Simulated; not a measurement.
# S8Sc4Mn2, PBE +U: a self-consistent calculation at fixed positions

Program: an electronic-structure code (development build), plane waves with its own PAW datasets. The cell matches entry 1532031 of the Crystallography Open Database, at 1.006 times its volume per atom.

## Input

Lengths are in Å, energies in eV and positions fractional. Keys for the starting density, mixing and convergence are left out.

```yaml
crystal:
  lattice:
    - [0.0, 5.313403, 5.313403]
    - [5.313403, 0.0, 5.313403]
    - [5.313403, 5.313403, 0.0]
  atoms:
    - { symbol: S, position: [0.25737, 0.25737, 0.25737] }
    - { symbol: S, position: [0.27211, 0.74263, 0.74263] }
    - { symbol: S, position: [0.25737, 0.25737, 0.72789] }
    - { symbol: S, position: [0.74263, 0.27211, 0.74263] }
    - { symbol: S, position: [0.72789, 0.25737, 0.25737] }
    - { symbol: S, position: [0.74263, 0.74263, 0.74263] }
    - { symbol: S, position: [0.25737, 0.72789, 0.25737] }
    - { symbol: S, position: [0.74263, 0.74263, 0.27211] }
    - { symbol: Sc, position: [0.5, 0.5, 0.5] }
    - { symbol: Sc, position: [0.0, 0.5, 0.5] }
    - { symbol: Sc, position: [0.5, 0.5, 0.0] }
    - { symbol: Sc, position: [0.5, 0.0, 0.5] }
    - { symbol: Mn, position: [0.125, 0.125, 0.125] }
    - { symbol: Mn, position: [0.875, 0.875, 0.875] }
kpoints:
  mp_grid: { grid: [3, 3, 3], shift: [0.0, 0.0, 0.0] }
magnetization:
  spin_polarized: false
scf:
  occupations: { method: cold, width: 0.0173 }
  lower_state_search: "off"
hamiltonian:
  pseudopotentials: { kind: paw }
  xc: pbe
  hubbard:
    projectors: all-electron-ortho-atomic
    sites: [{ species: Mn, l: d, u: 5.1, j: 0.53 }]
basis:
  ecutwfc: 420
```

## Result

- Free energy: -23567.1002 eV per cell, -1683.3643 eV per atom (its zero depends on the PAW datasets)
- Energy extrapolated to zero smearing: -23567.0990 eV per cell
- Valence electrons: 122
- k-points at the start of the run: 4
- Spin: not polarised

Electrons near each atom are the smooth valence density's integral over a sphere (radii in Å: S 1.32, Sc 1.40, Mn 1.40). The spheres may overlap, only waves up to 11 Å⁻¹ are summed, and the values aren't ionic charges.

| Atom | Electrons |
|---|---|
| S 1 | 5.42 |
| S 2 | 5.42 |
| S 3 | 5.42 |
| S 4 | 5.42 |
| S 5 | 5.42 |
| S 6 | 5.42 |
| S 7 | 5.42 |
| S 8 | 5.42 |
| Sc 9 | 9.58 |
| Sc 10 | 9.58 |
| Sc 11 | 9.58 |
| Sc 12 | 9.58 |
| Mn 13 | 14.10 |
| Mn 14 | 14.10 |

Eigenvalues of the Hubbard occupation matrices (for one spin):

- Mn 13 3d: 0.27 0.27 0.27 0.99 0.99
- Mn 14 3d: 0.27 0.27 0.27 0.99 0.99

Long-wave Fourier components of the smooth valence density, as its integral over the cell times exp(-iG·r), in electrons:

| h k l | d, Å | Re | Im |
|---|---|---|---|
| 0 0 1 | 6.135 | -2.31 | 0.00 |
| 0 1 0 | 6.135 | -2.31 | 0.00 |
| 1 0 0 | 6.135 | -2.31 | 0.00 |
| 1 1 1 | 6.135 | 2.31 | 0.00 |
| 0 1 -1 | 3.757 | 23.3 | 0.00 |
| 1 0 -1 | 3.757 | 23.3 | 0.00 |
| 1 1 2 | 3.757 | -23.3 | 0.00 |
| 1 2 1 | 3.757 | -23.3 | 0.00 |
| 1 -1 0 | 3.757 | 23.3 | 0.00 |
| 2 1 1 | 3.757 | -23.3 | 0.00 |
| 0 1 2 | 3.204 | -27.8 | 0.00 |
| 0 2 1 | 3.204 | -27.8 | 0.00 |
| 1 0 2 | 3.204 | -27.8 | 0.00 |
| 1 1 -1 | 3.204 | 27.8 | 0.00 |

A later search on this cell and these settings reached a state 55 meV per atom lower, so the state above isn't the ground state.
